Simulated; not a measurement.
# Li2CuO2, HSE06: a self-consistent calculation at fixed positions

Program: an electronic-structure code (development build), plane waves with its own PAW datasets. The cell is strained, with displaced atoms. It was generated, and needn't be a real material.

## Input

Lengths are in Å, energies in eV and positions fractional. Keys for the starting density, mixing and convergence are left out.

```yaml
crystal:
  lattice:
    - [-0.015177, 2.750386, -0.024576]
    - [3.585416, -0.019411, -0.030642]
    - [1.824421, 1.405804, -4.640022]
  atoms:
    - { symbol: Li, position: [0.274494, 0.807538, 0.442487], spin: 0.0 }
    - { symbol: Li, position: [0.705912, 0.214424, 0.59175], spin: 0.0 }
    - { symbol: Cu, position: [0.982981, 0.516944, 0.979418], spin: 1.0 }
    - { symbol: O, position: [0.416151, 0.352064, 0.278062], spin: 0.0 }
    - { symbol: O, position: [0.64215, 0.607369, 0.736617], spin: 0.0 }
kpoints:
  mp_grid: { grid: [7, 5, 4], shift: [0, 0, 0] }
magnetization:
  spin_polarized: true
scf:
  occupations: { method: fermi_dirac }
hamiltonian:
  pseudopotentials: { kind: paw }
  xc: hse06
basis:
  ecutwfc: 420
```

## Result

- Free energy: -8169.5070 eV per cell, -1633.9014 eV per atom (its zero depends on the PAW datasets)
- Energy extrapolated to zero smearing: -8169.5070 eV per cell
- Valence electrons: 37
- k-points at the start of the run: 71
- Spin: collinear
- Total spin moment of the cell: about 1.0 μB

Electrons near each atom are the smooth valence density's integral over a sphere (radii in Å: Li 1.40, Cu 1.40, O 0.95). The spheres may overlap, only waves up to 11 Å⁻¹ are summed, and the values aren't ionic charges. The spin moments are the program's own, from other spheres that don't overlap.

| Atom | Electrons | Spin moment, μB |
|---|---|---|
| Li 1 | 4.13 | 0.00 |
| Li 2 | 4.02 | 0.00 |
| Cu 3 | 20.04 | 0.68 |
| O 4 | 5.80 | 0.14 |
| O 5 | 5.92 | 0.14 |

Long-wave Fourier components of the smooth valence density, as its integral over the cell times exp(-iG·r), in electrons:

| h k l | d, Å | Re | Im |
|---|---|---|---|
| 0 0 1 | 4.611 | 10.9 | 2.60 |
| 0 1 1 | 3.361 | -20.5 | -0.97 |
| 0 1 0 | 3.322 | -20.5 | 0.65 |
| 1 0 1 | 2.648 | 7.89 | 4.27 |
| 1 0 0 | 2.623 | 6.52 | 2.57 |
| 0 1 2 | 2.354 | -8.03 | -1.16 |
| 0 1 -1 | 2.314 | -8.64 | 3.92 |
| 0 0 2 | 2.306 | 7.07 | 3.48 |
| 1 -1 0 | 2.194 | -8.54 | -5.11 |
| 1 1 1 | 2.170 | -8.52 | -1.87 |
| 1 0 2 | 2.068 | 18.6 | 2.30 |
| 1 0 -1 | 2.032 | 18.1 | -0.59 |
| 1 -1 1 | 1.984 | -9.33 | -3.24 |
| 1 1 2 | 1.982 | -10.2 | -3.19 |

This state isn't known to be the ground state.
